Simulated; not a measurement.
# PdZr2, r2SCAN: a self-consistent calculation at fixed positions

Program: an electronic-structure code (development build), plane waves with its own PAW datasets. The cell is a known structure type with other elements put in, at an estimated volume. It was generated, and needn't be a real material.

## Input

Lengths are in Å, energies in eV and positions fractional. Keys for the starting density, mixing and convergence are left out.

```yaml
crystal:
  lattice:
    - [0.0, 3.304631, 0.0]
    - [3.304631, 0.0, 0.0]
    - [1.652316, 1.652316, -5.737851]
  atoms:
    - { symbol: Pd, position: [0.0, 0.0, 0.0] }
    - { symbol: Zr, position: [0.34, 0.34, 0.32] }
    - { symbol: Zr, position: [0.66, 0.66, 0.68] }
kpoints:
  mp_grid: { grid: [6, 6, 3], shift: [0.0, 0.0, 0.0] }
magnetization:
  spin_polarized: false
scf:
  occupations: { method: tetrahedron }
  lower_state_search: "off"
hamiltonian:
  pseudopotentials: { kind: paw }
  xc: r2scan
basis:
  ecutwfc: 500
```

## Result

- Free energy: -15377.1953 eV per cell, -5125.7318 eV per atom (its zero depends on the PAW datasets)
- Valence electrons: 42
- k-points at the start of the run: 34
- Spin: not polarised

Electrons near each atom are the smooth valence density's integral over a sphere (radii in Å: Pd 1.40, Zr 1.40). The spheres may overlap, only waves up to 11 Å⁻¹ are summed, and the values aren't ionic charges.

| Atom | Electrons |
|---|---|
| Pd 1 | 17.33 |
| Zr 2 | 9.95 |
| Zr 3 | 9.95 |

Long-wave Fourier components of the smooth valence density, as its integral over the cell times exp(-iG·r), in electrons:

| h k l | d, Å | Re | Im |
|---|---|---|---|
| 0 0 1 | 5.738 | 7.60 | 0.00 |
| 0 1 0 | 3.176 | 5.53 | 0.00 |
| 1 0 0 | 3.176 | 5.53 | 0.00 |
| 0 1 1 | 3.176 | 5.54 | 0.00 |
| 1 0 1 | 3.176 | 5.54 | 0.00 |
| 0 0 2 | 2.869 | 4.29 | 0.00 |
| 0 1 -1 | 2.501 | 18.9 | 0.00 |
| 1 0 -1 | 2.501 | 18.9 | 0.00 |
| 0 1 2 | 2.501 | 18.9 | 0.00 |
| 1 0 2 | 2.501 | 18.9 | 0.00 |
| 1 1 1 | 2.337 | 17.3 | 0.00 |
| 1 -1 0 | 2.337 | 17.4 | 0.00 |
| 1 1 0 | 2.164 | 5.19 | 0.00 |
| 1 1 2 | 2.164 | 5.19 | 0.00 |

This state isn't known to be the ground state.
